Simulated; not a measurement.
# LuO6RuSr2, LDA with spin-orbit coupling: a self-consistent calculation at fixed positions

Program: an electronic-structure code (development build), plane waves with its own PAW datasets. The cell is a known structure type with other elements put in, then strained and with its atoms displaced. It was generated, and needn't be a real material.

## Input

Lengths are in Å, energies in eV and positions fractional. Keys for the starting density, mixing and convergence are left out.

```yaml
crystal:
  lattice:
    - [0.116786, 4.013937, 4.158741]
    - [4.044593, 0.095178, 4.180348]
    - [4.033175, 4.024127, 0.106597]
  atoms:
    - { symbol: Lu, position: [0.991033, 0.005108, 0.999785] }
    - { symbol: O, position: [0.72001, 0.264803, 0.263027] }
    - { symbol: O, position: [0.271662, 0.721506, 0.272315] }
    - { symbol: O, position: [0.265243, 0.748058, 0.718393] }
    - { symbol: O, position: [0.746401, 0.25799, 0.725679] }
    - { symbol: O, position: [0.267768, 0.254942, 0.727263] }
    - { symbol: O, position: [0.726202, 0.773083, 0.248619] }
    - { symbol: Ru, position: [0.496559, 0.516047, 0.504915] }
    - { symbol: Sr, position: [0.27755, 0.230462, 0.254658] }
    - { symbol: Sr, position: [0.743159, 0.765258, 0.746662] }
kpoints:
  mp_grid: { grid: [4, 4, 4], shift: [0.5, 0.5, 0.5] }
magnetization:
  noncollinear: true
  spin_orbit: true
scf:
  occupations: { method: fermi_dirac, width: 0.0322 }
hamiltonian:
  pseudopotentials: { kind: paw_fr }
  xc: lda
basis:
  ecutwfc: 420
```

## Result

- Free energy: -30499.9970 eV per cell, -3049.9997 eV per atom (its zero depends on the PAW datasets)
- Energy extrapolated to zero smearing: -30499.9841 eV per cell
- Valence electrons: 97
- k-points at the start of the run: 32
- Spin: spinor wavefunctions, with every site's spin moment under 0.01 μB

Electrons near each atom are the smooth valence density's integral over a sphere (radii in Å: Lu 1.40, O 0.95, Ru 1.40, Sr 1.40). The spheres may overlap, only waves up to 11 Å⁻¹ are summed, and the values aren't ionic charges.

| Atom | Electrons |
|---|---|
| Lu 1 | 23.64 |
| O 2 | 5.70 |
| O 3 | 5.73 |
| O 4 | 5.79 |
| O 5 | 5.74 |
| O 6 | 5.65 |
| O 7 | 5.70 |
| Ru 8 | 16.52 |
| Sr 9 | 8.04 |
| Sr 10 | 8.01 |

Long-wave Fourier components of the smooth valence density, as its integral over the cell times exp(-iG·r), in electrons:

| h k l | d, Å | Re | Im |
|---|---|---|---|
| 1 1 1 | 4.766 | 7.01 | 1.77 |
| 0 1 0 | 4.616 | 8.80 | 0.40 |
| 0 0 1 | 4.603 | 4.27 | 0.20 |
| 1 0 0 | 4.584 | 3.13 | 0.98 |
| 1 1 0 | 4.114 | 29.5 | 1.07 |
| 0 1 1 | 3.978 | 29.4 | -1.81 |
| 1 0 1 | 3.970 | 29.7 | 4.45 |
| 1 2 1 | 2.905 | 26.0 | -1.22 |
| 2 1 1 | 2.886 | 25.9 | 0.61 |
| 1 1 2 | 2.847 | 26.0 | -1.85 |
| 0 1 -1 | 2.828 | 25.7 | -0.94 |
| 1 0 -1 | 2.816 | 25.7 | 0.90 |
| 1 -1 0 | 2.774 | 24.9 | 3.06 |
| 2 2 1 | 2.507 | 7.75 | 2.25 |

A later search on this cell and these settings reached a lower state, so the state above isn't the ground state.
